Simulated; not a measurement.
# SbF6Na, PBE with spin-orbit coupling: a self-consistent calculation at fixed positions

Program: an electronic-structure code (development build), plane waves with its own PAW datasets. The cell is strained, with displaced atoms. It was generated, and needn't be a real material.

## Input

Lengths are in Å, energies in eV and positions fractional. Keys for the starting density, mixing and convergence are left out.

```yaml
crystal:
  lattice:
    - [-0.13873, 4.061731, 4.150957]
    - [3.90365, -0.016786, 4.029013]
    - [3.930023, 3.966161, -0.043159]
  atoms:
    - { symbol: Sb, position: [0.019391, 0.971554, 0.020563] }
    - { symbol: F, position: [0.780427, 0.272757, 0.194431] }
    - { symbol: F, position: [0.203258, 0.803029, 0.202447] }
    - { symbol: F, position: [0.285342, 0.742324, 0.772763] }
    - { symbol: F, position: [0.805258, 0.2509, 0.760601] }
    - { symbol: F, position: [0.243284, 0.214464, 0.83097] }
    - { symbol: F, position: [0.76195, 0.8024, 0.186925] }
    - { symbol: Na, position: [0.475137, 0.455302, 0.532837] }
kpoints:
  mp_grid: { grid: [4, 4, 4], shift: [0.0, 0.5, 0.0] }
magnetization:
  noncollinear: true
  spin_orbit: true
scf:
  occupations: { method: fermi_dirac }
hamiltonian:
  pseudopotentials: { kind: paw_fr }
  xc: pbe
basis:
  ecutwfc: 420
```

## Result

- Free energy: -12820.8505 eV per cell, -1602.6063 eV per atom (its zero depends on the PAW datasets)
- Energy extrapolated to zero smearing: -12820.8505 eV per cell
- Valence electrons: 66
- k-points at the start of the run: 32
- Spin: spinor wavefunctions, with every site's spin moment under 0.01 μB

Electrons near each atom are the smooth valence density's integral over a sphere (radii in Å: Sb 1.40, F 0.96, Na 1.40). The spheres may overlap, only waves up to 11 Å⁻¹ are summed, and the values aren't ionic charges.

| Atom | Electrons |
|---|---|
| Sb 1 | 16.30 |
| F 2 | 6.77 |
| F 3 | 7.24 |
| F 4 | 6.76 |
| F 5 | 6.74 |
| F 6 | 6.79 |
| F 7 | 6.80 |
| Na 8 | 8.60 |

Long-wave Fourier components of the smooth valence density, as its integral over the cell times exp(-iG·r), in electrons:

| h k l | d, Å | Re | Im |
|---|---|---|---|
| 1 0 0 | 4.801 | 8.26 | -2.57 |
| 0 0 1 | 4.651 | 14.7 | 0.56 |
| 0 1 0 | 4.614 | 7.95 | -0.82 |
| 1 1 1 | 4.585 | 8.49 | -2.97 |
| 1 1 0 | 4.108 | 29.4 | -1.02 |
| 1 0 1 | 4.021 | 30.0 | -5.95 |
| 0 1 1 | 3.983 | 29.7 | -1.61 |
| 1 0 -1 | 2.919 | 5.75 | 3.73 |
| 2 1 1 | 2.901 | 5.16 | -0.38 |
| 1 -1 0 | 2.869 | 5.01 | -2.59 |
| 0 1 -1 | 2.847 | 6.10 | 6.91 |
| 1 2 1 | 2.804 | 3.29 | 5.48 |
| 1 1 2 | 2.791 | 4.50 | -2.99 |
| 2 1 0 | 2.514 | 3.65 | -4.95 |

This state isn't known to be the ground state.
